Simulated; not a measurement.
# Zr2W4, revPBE with spin-orbit coupling: a self-consistent calculation at fixed positions

Program: an electronic-structure code (development build), plane waves with its own PAW datasets. The cell matches entry 1539740 of the Crystallography Open Database, at 0.984 times its volume per atom.

## Input

Lengths are in Å, energies in eV and positions fractional. Keys for the starting density, mixing and convergence are left out.

```yaml
crystal:
  lattice:
    - [0.0, 3.786473, 3.786473]
    - [3.786473, 0.0, 3.786473]
    - [3.786473, 3.786473, 0.0]
  atoms:
    - { symbol: Zr, position: [0.0, 0.0, 0.0] }
    - { symbol: Zr, position: [0.25, 0.25, 0.25] }
    - { symbol: W, position: [0.625, 0.625, 0.625], spin: 1, spin_axis: [0.70711, 0.70711, 0.0] }
    - { symbol: W, position: [0.125, 0.625, 0.625], spin: 1, spin_axis: [0.70711, 0.70711, 0.0] }
    - { symbol: W, position: [0.625, 0.625, 0.125], spin: 1, spin_axis: [0.70711, 0.70711, 0.0] }
    - { symbol: W, position: [0.625, 0.125, 0.625], spin: 1, spin_axis: [0.70711, 0.70711, 0.0] }
kpoints:
  mp_grid: { grid: [4, 4, 4], shift: [0.0, 0.0, 0.0] }
magnetization:
  noncollinear: true
  spin_orbit: true
scf:
  occupations: { method: fermi_dirac }
hamiltonian:
  pseudopotentials: { kind: paw_fr }
  xc: revpbe
basis:
  ecutwfc: 420
```

## Result

- Free energy: -50053.9811 eV per cell, -8342.3302 eV per atom (its zero depends on the PAW datasets)
- Energy extrapolated to zero smearing: -50053.9518 eV per cell
- Valence electrons: 80
- k-points at the start of the run: 18
- Spin: spinor wavefunctions, with every site's spin moment under 0.01 μB

Electrons near each atom are the smooth valence density's integral over a sphere (radii in Å: Zr 1.40, W 1.40). The spheres may overlap, only waves up to 11 Å⁻¹ are summed, and the values aren't ionic charges.

| Atom | Electrons |
|---|---|
| Zr 1 | 10.01 |
| Zr 2 | 10.01 |
| W 3 | 12.72 |
| W 4 | 12.72 |
| W 5 | 12.72 |
| W 6 | 12.72 |

Long-wave Fourier components of the smooth valence density, as its integral over the cell times exp(-iG·r), in electrons:

| h k l | d, Å | Re | Im |
|---|---|---|---|
| 0 1 0 | 4.372 | -6.02 | 6.02 |
| 1 0 0 | 4.372 | -6.02 | 6.02 |
| 0 0 1 | 4.372 | -6.02 | 6.02 |
| 1 1 1 | 4.372 | -6.02 | -6.02 |
| 1 -1 0 | 2.677 | 10.2 | 0.00 |
| 0 1 -1 | 2.677 | 10.2 | 0.00 |
| 1 0 -1 | 2.677 | 10.2 | 0.00 |
| 1 1 2 | 2.677 | 10.2 | 0.00 |
| 1 2 1 | 2.677 | 10.2 | 0.00 |
| 2 1 1 | 2.677 | 10.2 | 0.00 |
| 1 -1 1 | 2.283 | 11.0 | -11.0 |
| 1 -1 -1 | 2.283 | 11.0 | 11.0 |
| 0 2 1 | 2.283 | 11.0 | 11.0 |
| 1 2 0 | 2.283 | 11.0 | 11.0 |

This state isn't known to be the ground state.
